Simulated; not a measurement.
# Sr2F2Au2S4, PBE: a self-consistent calculation at fixed positions

Program: an electronic-structure code (development build), plane waves with its own PAW datasets. The cell is a known structure type with other elements put in, at an estimated volume. It was generated, and needn't be a real material.

## Input

Lengths are in Å, energies in eV and positions fractional. Keys for the starting density, mixing and convergence are left out.

```yaml
crystal:
  lattice:
    - [3.910357, 0.0, 0.0]
    - [0.0, 3.910357, 0.0]
    - [0.0, 0.0, 13.242871]
  atoms:
    - { symbol: Sr, position: [0.25, 0.25, 0.1025] }
    - { symbol: Sr, position: [0.75, 0.75, 0.8975] }
    - { symbol: F, position: [0.75, 0.25, 0.0] }
    - { symbol: F, position: [0.25, 0.75, 0.0] }
    - { symbol: Au, position: [0.25, 0.25, 0.6286] }
    - { symbol: Au, position: [0.75, 0.75, 0.3714] }
    - { symbol: S, position: [0.25, 0.25, 0.379] }
    - { symbol: S, position: [0.75, 0.75, 0.621] }
    - { symbol: S, position: [0.25, 0.25, 0.811] }
    - { symbol: S, position: [0.75, 0.75, 0.189] }
kpoints:
  mp_grid: { grid: [5, 5, 2], shift: [0.0, 0.0, 0.5] }
magnetization:
  spin_polarized: false
scf:
  occupations: { method: fermi_dirac }
  lower_state_search: "off"
hamiltonian:
  pseudopotentials: { kind: paw }
  xc: pbe
basis:
  ecutwfc: 420
```

## Result

- Free energy: -38619.3229 eV per cell, -3861.9323 eV per atom (its zero depends on the PAW datasets)
- Energy extrapolated to zero smearing: -38619.2509 eV per cell
- Valence electrons: 96
- k-points at the start of the run: 6
- Spin: not polarised

Electrons near each atom are the smooth valence density's integral over a sphere (radii in Å: Sr 1.40, F 0.96, Au 1.40, S 1.32). The spheres may overlap, only waves up to 11 Å⁻¹ are summed, and the values aren't ionic charges.

| Atom | Electrons |
|---|---|
| Sr 1 | 8.16 |
| Sr 2 | 8.16 |
| F 3 | 6.77 |
| F 4 | 6.77 |
| Au 5 | 17.60 |
| Au 6 | 17.60 |
| S 7 | 5.01 |
| S 8 | 5.01 |
| S 9 | 5.30 |
| S 10 | 5.30 |

Long-wave Fourier components of the smooth valence density, as its integral over the cell times exp(-iG·r), in electrons:

| h k l | d, Å | Re | Im |
|---|---|---|---|
| 0 0 1 | 13.243 | -0.51 | 0.00 |
| 0 0 2 | 6.621 | 9.49 | 0.00 |
| 0 0 3 | 4.414 | 27.9 | 0.00 |
| 0 1 1 | 3.750 | 14.6 | 0.00 |
| 0 1 -1 | 3.750 | -14.6 | 0.00 |
| 1 0 1 | 3.750 | 14.6 | 0.00 |
| 1 0 -1 | 3.750 | -14.6 | 0.00 |
| 0 1 2 | 3.367 | -25.2 | 0.00 |
| 0 1 -2 | 3.367 | 25.2 | 0.00 |
| 1 0 2 | 3.367 | -25.2 | 0.00 |
| 1 0 -2 | 3.367 | 25.2 | 0.00 |
| 0 0 4 | 3.311 | -28.0 | 0.00 |
| 0 1 3 | 2.927 | 0.68 | 0.00 |
| 0 1 -3 | 2.927 | -0.68 | 0.00 |

This state isn't known to be the ground state.
